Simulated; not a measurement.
# BaSm2CoO5, a composed functional: a self-consistent calculation at fixed positions

Program: an electronic-structure code (development build), plane waves with its own PAW datasets. The cell is strained, with displaced atoms. It was generated, and needn't be a real material.

## Input

Lengths are in Å, energies in eV and positions fractional. Keys for the starting density, mixing and convergence are left out.

```yaml
crystal:
  lattice:
    - [-0.021861, 5.904083, -0.012839]
    - [3.833044, -0.014028, -0.013395]
    - [1.926282, 2.957754, -5.933425]
  atoms:
    - { symbol: Ba, position: [0.996052, 0.994816, 0.997476] }
    - { symbol: Sm, position: [0.702824, 0.206423, 0.590125] }
    - { symbol: Sm, position: [0.296008, 0.800957, 0.40432] }
    - { symbol: Co, position: [0.498095, 0.50237, 0.999566] }
    - { symbol: O, position: [0.496818, 0.009023, 0.996763] }
    - { symbol: O, position: [0.099278, 0.350646, 0.300425] }
    - { symbol: O, position: [0.606423, 0.364924, 0.283211] }
    - { symbol: O, position: [0.873626, 0.653788, 0.716881] }
    - { symbol: O, position: [0.398986, 0.652513, 0.711353] }
kpoints:
  mp_grid: { grid: [4, 5, 3], shift: [0.0, 0.5, 0.5] }
magnetization:
  spin_polarized: false
scf:
  occupations: { method: fermi_dirac }
  lower_state_search: "off"
hamiltonian:
  pseudopotentials: { kind: paw }
  xc: { exchange: { rpw86: 0.5, pbe: 0.5 }, correlation: pbe }
basis:
  ecutwfc: 420
```

## Result

- Free energy: -30520.4742 eV per cell, -3391.1638 eV per atom (its zero depends on the PAW datasets)
- Energy extrapolated to zero smearing: -30519.7561 eV per cell
- Valence electrons: 89
- k-points at the start of the run: 31
- Spin: not polarised

Electrons near each atom are the smooth valence density's integral over a sphere (radii in Å: Ba 1.40, Sm 1.40, Co 1.39, O 0.95). The spheres may overlap, only waves up to 11 Å⁻¹ are summed, and the values aren't ionic charges.

| Atom | Electrons |
|---|---|
| Ba 1 | 7.34 |
| Sm 2 | 13.78 |
| Sm 3 | 13.73 |
| Co 4 | 16.87 |
| O 5 | 5.72 |
| O 6 | 5.61 |
| O 7 | 5.61 |
| O 8 | 5.61 |
| O 9 | 5.61 |

Long-wave Fourier components of the smooth valence density, as its integral over the cell times exp(-iG·r), in electrons:

| h k l | d, Å | Re | Im |
|---|---|---|---|
| 0 0 1 | 5.920 | 0.93 | 0.01 |
| 1 0 1 | 5.293 | -21.9 | -0.61 |
| 1 0 0 | 5.274 | -21.7 | 0.73 |
| 0 1 1 | 3.654 | -10.9 | 0.86 |
| 0 1 0 | 3.639 | -10.1 | 0.36 |
| 1 0 2 | 3.288 | 1.84 | 0.43 |
| 1 0 -1 | 3.275 | 0.80 | 0.41 |
| 1 -1 0 | 3.226 | -5.53 | -0.46 |
| 1 1 1 | 3.204 | -6.09 | 0.38 |
| 0 0 2 | 2.960 | 11.2 | 1.16 |
| 2 0 1 | 2.952 | 19.3 | 0.36 |
| 1 -1 -1 | 2.837 | 24.6 | -1.03 |
| 1 -1 1 | 2.828 | 24.2 | 0.46 |
| 1 1 2 | 2.828 | 24.4 | 0.49 |

This state isn't known to be the ground state.
